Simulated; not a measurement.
# P5Sc5, LDA: a self-consistent calculation at fixed positions

Program: an electronic-structure code (development build), plane waves with its own PAW datasets. The cell is a slab in vacuum. It was generated, and needn't be a real material.

## Input

Lengths are in Å, energies in eV and positions fractional. Keys for the starting density, mixing and convergence are left out.

```yaml
crystal:
  lattice:
    - [8.528226, 0.0, 0.0]
    - [0.923038, 3.669335, 0.0]
    - [0.0, 0.0, 24.0747932]
  atoms:
    - { symbol: P, position: [0.79075, 0.231016, 0.41428597] }
    - { symbol: P, position: [0.140221, 0.520145, 0.46905394] }
    - { symbol: P, position: [0.531066, 0.872313, 0.51865826] }
    - { symbol: P, position: [0.880514, 0.220793, 0.56654842] }
    - { symbol: P, position: [0.238255, 0.491975, 0.61365178] }
    - { symbol: Sc, position: [0.075283, 0.085358, 0.38634823] }
    - { symbol: Sc, position: [0.475795, 0.38303, 0.44564727] }
    - { symbol: Sc, position: [0.830926, 0.656252, 0.4894308] }
    - { symbol: Sc, position: [0.199481, 0.027834, 0.54449902] }
    - { symbol: Sc, position: [0.56696, 0.321984, 0.59061155] }
kpoints:
  mp_grid: { grid: [2, 5, 1], shift: [0.5, 0.0, 0.0] }
magnetization:
  spin_polarized: false
scf:
  occupations: { method: fermi_dirac }
hamiltonian:
  pseudopotentials: { kind: paw }
  xc: lda
basis:
  ecutwfc: 420
```

## Result

- Free energy: -14080.2757 eV per cell, -1408.0276 eV per atom (its zero depends on the PAW datasets)
- Energy extrapolated to zero smearing: -14080.1606 eV per cell
- Valence electrons: 80
- k-points at the start of the run: 5
- Spin: not polarised

Electrons near each atom are the smooth valence density's integral over a sphere (radii in Å: P 1.39, Sc 1.40). The spheres may overlap, only waves up to 11 Å⁻¹ are summed, and the values aren't ionic charges.

| Atom | Electrons |
|---|---|
| P 1 | 4.51 |
| P 2 | 4.51 |
| P 3 | 4.69 |
| P 4 | 4.37 |
| P 5 | 4.28 |
| Sc 6 | 9.46 |
| Sc 7 | 9.46 |
| Sc 8 | 9.76 |
| Sc 9 | 9.69 |
| Sc 10 | 9.51 |

Long-wave Fourier components of the smooth valence density, as the integral over the cell of the density times exp(-iG·r), in electrons:

| h k l | d, Å | Re | Im |
|---|---|---|---|
| 0 0 1 | 24.075 | -71.2 | -0.22 |
| 0 0 2 | 12.037 | 48.5 | -0.08 |
| 1 0 0 | 8.271 | 1.20 | -2.35 |
| 0 0 3 | 8.025 | -21.6 | 0.98 |
| 1 0 1 | 7.822 | 0.56 | -5.53 |
| 1 0 -1 | 7.822 | -1.24 | 7.86 |
| 1 0 2 | 6.817 | -3.13 | 11.1 |
| 1 0 -2 | 6.817 | 0.14 | -8.03 |
| 0 0 4 | 6.019 | 0.16 | -2.00 |
| 1 0 3 | 5.759 | 4.89 | -11.0 |
| 1 0 -3 | 5.759 | 0.24 | 3.00 |
| 1 0 4 | 4.867 | -4.77 | 4.90 |
| 1 0 -4 | 4.867 | 1.85 | 4.62 |
| 0 0 5 | 4.815 | 10.7 | 2.37 |

This state isn't known to be the ground state.
